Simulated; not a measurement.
# TlRb2F6Bi, PBE: a self-consistent calculation at fixed positions

Program: an electronic-structure code (development build), plane waves with its own PAW datasets. The cell is a slab in vacuum. It was generated, and needn't be a real material.

## Input

Lengths are in Å, energies in eV and positions fractional. Keys for the starting density, mixing and convergence are left out.

```yaml
crystal:
  lattice:
    - [6.782638, 0.0, 0.0]
    - [3.333933, -5.789912, 0.0]
    - [0.0, 0.0, 21.25567844]
  atoms:
    - { symbol: Tl, position: [0.681274, 0.717007, 0.52555954] }
    - { symbol: Rb, position: [0.349902, 0.404361, 0.46586166] }
    - { symbol: Rb, position: [0.024611, 0.04655, 0.5919924] }
    - { symbol: F, position: [0.330249, 0.894868, 0.46032764] }
    - { symbol: F, position: [0.873544, 0.350631, 0.45873863] }
    - { symbol: F, position: [0.050055, 0.551201, 0.59950799] }
    - { symbol: F, position: [0.510858, 0.08216, 0.60010686] }
    - { symbol: F, position: [0.506183, 0.541971, 0.59716038] }
    - { symbol: F, position: [0.883102, 0.883014, 0.45698407] }
    - { symbol: Bi, position: [0.033268, 0.047398, 0.39989314] }
kpoints:
  mp_grid: { grid: [3, 3, 1], shift: [0.0, 0.0, 0.0] }
magnetization:
  spin_polarized: false
scf:
  occupations: { method: fermi_dirac }
  lower_state_search: "off"
hamiltonian:
  pseudopotentials: { kind: paw }
  xc: pbe
efield:
  axis: 3
  dipole_correction: true
  amplitude: -0.074
basis:
  ecutwfc: 420
```

## Result

- Free energy: -35226.1753 eV per cell, -3522.6175 eV per atom (its zero depends on the PAW datasets)
- Energy extrapolated to zero smearing: -35226.0809 eV per cell
- Valence electrons: 88
- k-points at the start of the run: 5
- Spin: not polarised

Electrons near each atom are the smooth valence density's integral over a sphere (radii in Å: Tl 1.40, Rb 1.40, F 0.96, Bi 1.40). The spheres may overlap, only waves up to 11 Å⁻¹ are summed, and the values aren't ionic charges.

| Atom | Electrons |
|---|---|
| Tl 1 | 11.06 |
| Rb 2 | 7.42 |
| Rb 3 | 7.42 |
| F 4 | 6.65 |
| F 5 | 6.65 |
| F 6 | 6.53 |
| F 7 | 6.53 |
| F 8 | 6.54 |
| F 9 | 6.63 |
| Bi 10 | 12.71 |

Long-wave Fourier components of the smooth valence density, as its integral over the cell times exp(-iG·r), in electrons:

| h k l | d, Å | Re | Im |
|---|---|---|---|
| 0 0 1 | 21.256 | -77.8 | 3.45 |
| 0 0 2 | 10.628 | 51.3 | -4.42 |
| 0 0 3 | 7.085 | -19.2 | 1.35 |
| 1 0 0 | 5.878 | 9.40 | 2.50 |
| 1 1 0 | 5.827 | 6.50 | -8.96 |
| 0 1 0 | 5.790 | 9.34 | 4.72 |
| 1 0 1 | 5.665 | -8.94 | -12.1 |
| 1 0 -1 | 5.665 | -5.41 | 5.63 |
| 1 1 1 | 5.620 | -8.73 | 0.61 |
| 1 1 -1 | 5.620 | -0.06 | 16.0 |
| 0 1 1 | 5.586 | -10.1 | -13.4 |
| 0 1 -1 | 5.586 | -4.36 | 2.54 |
| 0 0 4 | 5.314 | -7.37 | 5.62 |
| 1 0 2 | 5.144 | 4.86 | 19.4 |

This state isn't known to be the ground state.
